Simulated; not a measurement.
# PbPd2Y, PBE: a self-consistent calculation at fixed positions

Program: an electronic-structure code (development build), plane waves with its own PAW datasets. The cell is strained, with displaced atoms. It was generated, and needn't be a real material.

## Input

Lengths are in Å, energies in eV and positions fractional. Keys for the starting density, mixing and convergence are left out.

```yaml
crystal:
  lattice:
    - [0.009343, 3.58476, 3.400983]
    - [3.347406, 0.179715, 3.230611]
    - [3.506926, 3.573907, 0.020196]
  atoms:
    - { symbol: Pb, position: [0.96164, 0.018676, 0.001882] }
    - { symbol: Pd, position: [0.274922, 0.256335, 0.211841], spin: 1, spin_axis: [1.0, 0.0, 0.0] }
    - { symbol: Pd, position: [0.795494, 0.742476, 0.700342], spin: 1, spin_axis: [1.0, 0.0, 0.0] }
    - { symbol: "Y", position: [0.498871, 0.507598, 0.542276] }
kpoints:
  mp_grid: { grid: [5, 5, 5], shift: [0.5, 0.0, 0.0] }
magnetization:
  noncollinear: true
  spin_orbit: false
  spin_spiral: { q: [-0.104, -0.115, 0.474] }
scf:
  occupations: { method: fermi_dirac, width: 0.0749 }
hamiltonian:
  pseudopotentials: { kind: paw }
  xc: pbe
basis:
  ecutwfc: 420
```

## Result

- Free energy: -29702.9445 eV per cell, -7425.7361 eV per atom (its zero depends on the PAW datasets)
- Energy extrapolated to zero smearing: -29702.9267 eV per cell
- Valence electrons: 61
- k-points at the start of the run: 63
- Spin: spinor wavefunctions, with every site's spin moment under 0.01 μB

Electrons near each atom are the smooth valence density's integral over a sphere (radii in Å: Pb 1.40, Pd 1.40, Y 1.40). The spheres may overlap, only waves up to 11 Å⁻¹ are summed, and the values aren't ionic charges.

| Atom | Electrons |
|---|---|
| Pb 1 | 12.20 |
| Pd 2 | 17.37 |
| Pd 3 | 17.38 |
| Y 4 | 9.02 |

Long-wave Fourier components of the smooth valence density, as the integral over the cell of the density times exp(-iG·r), in electrons:

| h k l | d, Å | Re | Im |
|---|---|---|---|
| 1 1 1 | 4.002 | 3.34 | 3.20 |
| 1 0 0 | 3.998 | 4.13 | 1.82 |
| 0 0 1 | 3.974 | 1.93 | 1.45 |
| 0 1 0 | 3.734 | 1.36 | -0.75 |
| 1 0 1 | 3.482 | -11.6 | -1.06 |
| 0 1 1 | 3.417 | -10.4 | -10.1 |
| 1 1 0 | 3.299 | -10.5 | 6.20 |
| 1 1 2 | 2.503 | 28.1 | 4.86 |
| 2 1 1 | 2.467 | 28.5 | -2.31 |
| 1 0 -1 | 2.431 | 26.1 | -6.60 |
| 1 -1 0 | 2.379 | 27.1 | -1.99 |
| 0 1 -1 | 2.329 | 26.5 | -4.66 |
| 1 2 1 | 2.320 | 26.9 | -0.17 |
| 2 1 2 | 2.141 | 1.98 | 3.36 |

This state isn't known to be the ground state.
